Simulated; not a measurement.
# HfPr, r2SCAN +U: a self-consistent calculation at fixed positions

Program: an electronic-structure code (development build), plane waves with its own PAW datasets. The cell is a known structure type with other elements put in, then strained and with its atoms displaced. It was generated, and needn't be a real material.

## Input

Lengths are in Å, energies in eV and positions fractional. Keys for the starting density, mixing and convergence are left out.

```yaml
crystal:
  lattice:
    - [3.560576, -0.075049, 0.072928]
    - [-0.075049, 3.559832, 0.08024]
    - [0.075443, 0.083007, 3.955838]
  atoms:
    - { symbol: Hf, position: [0.996037, 0.994788, 0.030652], spin: 0.0 }
    - { symbol: Pr, position: [0.447071, 0.442994, 0.483948], spin: 2.0 }
kpoints:
  mp_grid: { grid: [5, 5, 5], shift: [0.0, 0.0, 0.0] }
magnetization:
  spin_polarized: true
scf:
  occupations: { method: fermi_dirac }
hamiltonian:
  pseudopotentials: { kind: paw }
  xc: r2scan
  hubbard:
    projectors: all-electron-ortho-atomic
    sites: [{ species: Pr, l: f, u: 5.53, j: 0.68 }]
basis:
  ecutwfc: 500
```

## Result

- Free energy: -22680.5905 eV per cell, -11340.2952 eV per atom (its zero depends on the PAW datasets)
- Energy extrapolated to zero smearing: -22680.5509 eV per cell
- Valence electrons: 39
- k-points at the start of the run: 63
- Spin: collinear
- Total spin moment of the cell: about 2.4 μB

Electrons near each atom are the smooth valence density's integral over a sphere (radii in Å: Hf 1.40, Pr 1.40). The spheres may overlap, only waves up to 11 Å⁻¹ are summed, and the values aren't ionic charges. The spin moments are the program's own, from other spheres that don't overlap.

| Atom | Electrons | Spin moment, μB |
|---|---|---|
| Hf 1 | 23.98 | 0.10 |
| Pr 2 | 10.69 | 2.08 |

Eigenvalues of the Hubbard occupation matrices (spin up; spin down):

- Pr 2 4f: 0.01 0.01 0.01 0.01 0.01 0.99 0.99; 0.00 0.00 0.00 0.00 0.01 0.01 0.01

Long-wave Fourier components of the smooth valence density, as its integral over the cell times exp(-iG·r), in electrons:

| h k l | d, Å | Re | Im |
|---|---|---|---|
| 0 0 1 | 3.950 | 12.1 | -4.67 |
| 1 0 0 | 3.556 | 12.6 | -1.77 |
| 0 1 0 | 3.555 | 12.7 | -1.79 |
| 0 1 1 | 2.703 | 20.1 | -0.47 |
| 1 0 1 | 2.699 | 20.1 | -0.71 |
| 1 0 -1 | 2.591 | 19.4 | 4.37 |
| 0 1 -1 | 2.586 | 19.3 | 4.59 |
| 1 -1 0 | 2.571 | 19.8 | -0.23 |
| 1 1 0 | 2.461 | 17.9 | 3.38 |
| 1 -1 -1 | 2.157 | 10.0 | 2.77 |
| 1 -1 1 | 2.152 | 9.92 | -2.81 |
| 1 1 1 | 2.147 | 10.9 | -3.87 |
| 1 1 -1 | 2.035 | 9.88 | 1.61 |
| 0 0 2 | 1.975 | 13.4 | -4.07 |

This state isn't known to be the ground state. An open f shell has many self-consistent states, and a run often ends in a higher one.
